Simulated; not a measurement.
# F6Rb2CsCr, a composed functional: a self-consistent calculation at fixed positions

Program: an electronic-structure code (development build), plane waves with its own PAW datasets. The cell is a known structure type with other elements put in, then strained and with its atoms displaced. It was generated, and needn't be a real material.

## Input

Lengths are in Å, energies in eV and positions fractional. Keys for the starting density, mixing and convergence are left out.

```yaml
crystal:
  lattice:
    - [-0.053005, 4.520151, 4.543259]
    - [4.49413, -0.037755, 4.52801]
    - [4.491147, 4.501918, -0.034772]
  atoms:
    - { symbol: F, position: [0.77572, 0.223304, 0.21605] }
    - { symbol: F, position: [0.218094, 0.77487, 0.223042] }
    - { symbol: F, position: [0.226209, 0.780626, 0.77523] }
    - { symbol: F, position: [0.776955, 0.22124, 0.785276] }
    - { symbol: F, position: [0.222913, 0.21772, 0.778645] }
    - { symbol: F, position: [0.779456, 0.784176, 0.216886] }
    - { symbol: Rb, position: [0.248779, 0.248047, 0.253923] }
    - { symbol: Rb, position: [0.754023, 0.7496, 0.743808] }
    - { symbol: Cs, position: [0.497529, 0.501501, 0.499267] }
    - { symbol: Cr, position: [0.993386, 0.002125, 0.008713] }
kpoints:
  mp_grid: { grid: [4, 4, 4], shift: [0.5, 0.0, 0.0] }
magnetization:
  spin_polarized: false
scf:
  occupations: { method: fermi_dirac }
  lower_state_search: "off"
hamiltonian:
  pseudopotentials: { kind: paw }
  xc:
    exchange: { pbe: { weight: 1.0, kappa: 1.101, mu: 0.2139 } }
    correlation: pbesol
basis:
  ecutwfc: 420
```

## Result

- Free energy: -20483.0859 eV per cell, -2048.3086 eV per atom (its zero depends on the PAW datasets)
- Energy extrapolated to zero smearing: -20482.8799 eV per cell
- Valence electrons: 83
- k-points at the start of the run: 32
- Spin: not polarised

Electrons near each atom are the smooth valence density's integral over a sphere (radii in Å: F 0.96, Rb 1.40, Cs 1.40, Cr 1.40). The spheres may overlap, only waves up to 11 Å⁻¹ are summed, and the values aren't ionic charges.

| Atom | Electrons |
|---|---|
| F 1 | 6.71 |
| F 2 | 6.71 |
| F 3 | 6.70 |
| F 4 | 6.70 |
| F 5 | 6.70 |
| F 6 | 6.71 |
| Rb 7 | 7.44 |
| Rb 8 | 7.44 |
| Cs 9 | 6.87 |
| Cr 10 | 13.69 |

Long-wave Fourier components of the smooth valence density, as its integral over the cell times exp(-iG·r), in electrons:

| h k l | d, Å | Re | Im |
|---|---|---|---|
| 1 0 0 | 5.269 | 12.6 | 0.37 |
| 0 1 0 | 5.245 | 13.0 | -0.11 |
| 0 0 1 | 5.240 | 12.7 | -0.60 |
| 1 1 1 | 5.187 | 13.8 | -0.32 |
| 1 1 0 | 4.553 | 18.3 | 0.64 |
| 1 0 1 | 4.530 | 18.2 | 0.47 |
| 0 1 1 | 4.519 | 18.1 | -1.21 |
| 1 0 -1 | 3.225 | 12.1 | 1.88 |
| 1 -1 0 | 3.219 | 12.1 | 0.34 |
| 0 1 -1 | 3.218 | 12.4 | -0.31 |
| 2 1 1 | 3.204 | 12.3 | 0.12 |
| 1 2 1 | 3.190 | 12.3 | -0.01 |
| 1 1 2 | 3.179 | 12.3 | -0.56 |
| 1 1 -1 | 2.751 | 4.36 | 0.91 |

This state isn't known to be the ground state.
